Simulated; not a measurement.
# Sr5Sn2H2Ga2S3, RPBE: a self-consistent calculation at fixed positions

Program: an electronic-structure code (development build), plane waves with its own PAW datasets. The cell is a stack of two films. It was generated, and needn't be a real material.

## Input

Lengths are in Å, energies in eV and positions fractional. Keys for the starting density, mixing and convergence are left out.

```yaml
crystal:
  lattice:
    - [4.426163, -0.052715, 0.043129]
    - [2.167428, 3.785759, 0.013434]
    - [0.213738, -0.046524, 22.255941]
  atoms:
    - { symbol: Sr, position: [0.962044, 0.96737, 0.138934] }
    - { symbol: Sr, position: [0.936513, 0.97326, 0.370827] }
    - { symbol: Sn, position: [0.653329, 0.624165, 0.240209] }
    - { symbol: Sn, position: [0.632836, 0.603552, 0.493237] }
    - { symbol: H, position: [0.261738, 0.299027, 0.100538] }
    - { symbol: H, position: [0.244324, 0.282441, 0.359137] }
    - { symbol: Ga, position: [0.266912, 0.338357, 0.012605] }
    - { symbol: Ga, position: [0.317443, 0.296259, 0.275099] }
    - { symbol: Sr, position: [0.500029, 0.102821, 0.563635] }
    - { symbol: Sr, position: [0.850712, 0.419302, 0.720444] }
    - { symbol: Sr, position: [0.225178, 0.728316, 0.873946] }
    - { symbol: S, position: [0.212047, 0.737212, 0.637188] }
    - { symbol: S, position: [0.477792, 0.038271, 0.78769] }
    - { symbol: S, position: [0.848368, 0.438239, 0.941899] }
kpoints:
  mp_grid: { grid: [5, 5, 1], shift: [0.0, 0.5, 0.0] }
magnetization:
  spin_polarized: false
scf:
  occupations: { method: fermi_dirac }
  lower_state_search: "off"
hamiltonian:
  pseudopotentials: { kind: paw }
  xc: rpbe
basis:
  ecutwfc: 420
```

## Result

- Free energy: -40155.8805 eV per cell, -2868.2772 eV per atom (its zero depends on the PAW datasets)
- Energy extrapolated to zero smearing: -40155.8147 eV per cell
- Valence electrons: 124
- k-points at the start of the run: 13
- Spin: not polarised

Electrons near each atom are the smooth valence density's integral over a sphere (radii in Å: Sr 1.40, Sn 1.40, H 0.66, Ga 1.40, S 1.32). The spheres may overlap, only waves up to 11 Å⁻¹ are summed, and the values aren't ionic charges.

| Atom | Electrons |
|---|---|
| Sr 1 | 7.98 |
| Sr 2 | 8.01 |
| Sn 3 | 12.40 |
| Sn 4 | 12.34 |
| H 5 | 0.64 |
| H 6 | 0.64 |
| Ga 7 | 11.84 |
| Ga 8 | 12.11 |
| Sr 9 | 8.25 |
| Sr 10 | 8.03 |
| Sr 11 | 8.04 |
| S 12 | 5.32 |
| S 13 | 5.38 |
| S 14 | 5.37 |

Long-wave Fourier components of the smooth valence density, as its integral over the cell times exp(-iG·r), in electrons:

| h k l | d, Å | Re | Im |
|---|---|---|---|
| 0 0 1 | 22.253 | -3.35 | -11.3 |
| 0 0 2 | 11.126 | -5.49 | 1.59 |
| 0 0 3 | 7.418 | 0.77 | 17.8 |
| 0 0 4 | 5.563 | 23.4 | -4.74 |
| 0 0 5 | 4.450 | -6.15 | -4.78 |
| 1 0 0 | 3.867 | -8.78 | -4.37 |
| 1 0 1 | 3.822 | 13.2 | -14.6 |
| 0 1 0 | 3.811 | -13.3 | -4.17 |
| 1 0 -1 | 3.798 | 9.98 | -17.5 |
| 1 1 0 | 3.788 | -8.92 | -3.03 |
| 0 1 -1 | 3.759 | 0.10 | -9.39 |
| 0 1 1 | 3.754 | -8.23 | -7.99 |
| 1 1 1 | 3.743 | 1.27 | 12.5 |
| 1 1 -1 | 3.725 | -8.09 | 5.13 |

This state isn't known to be the ground state.
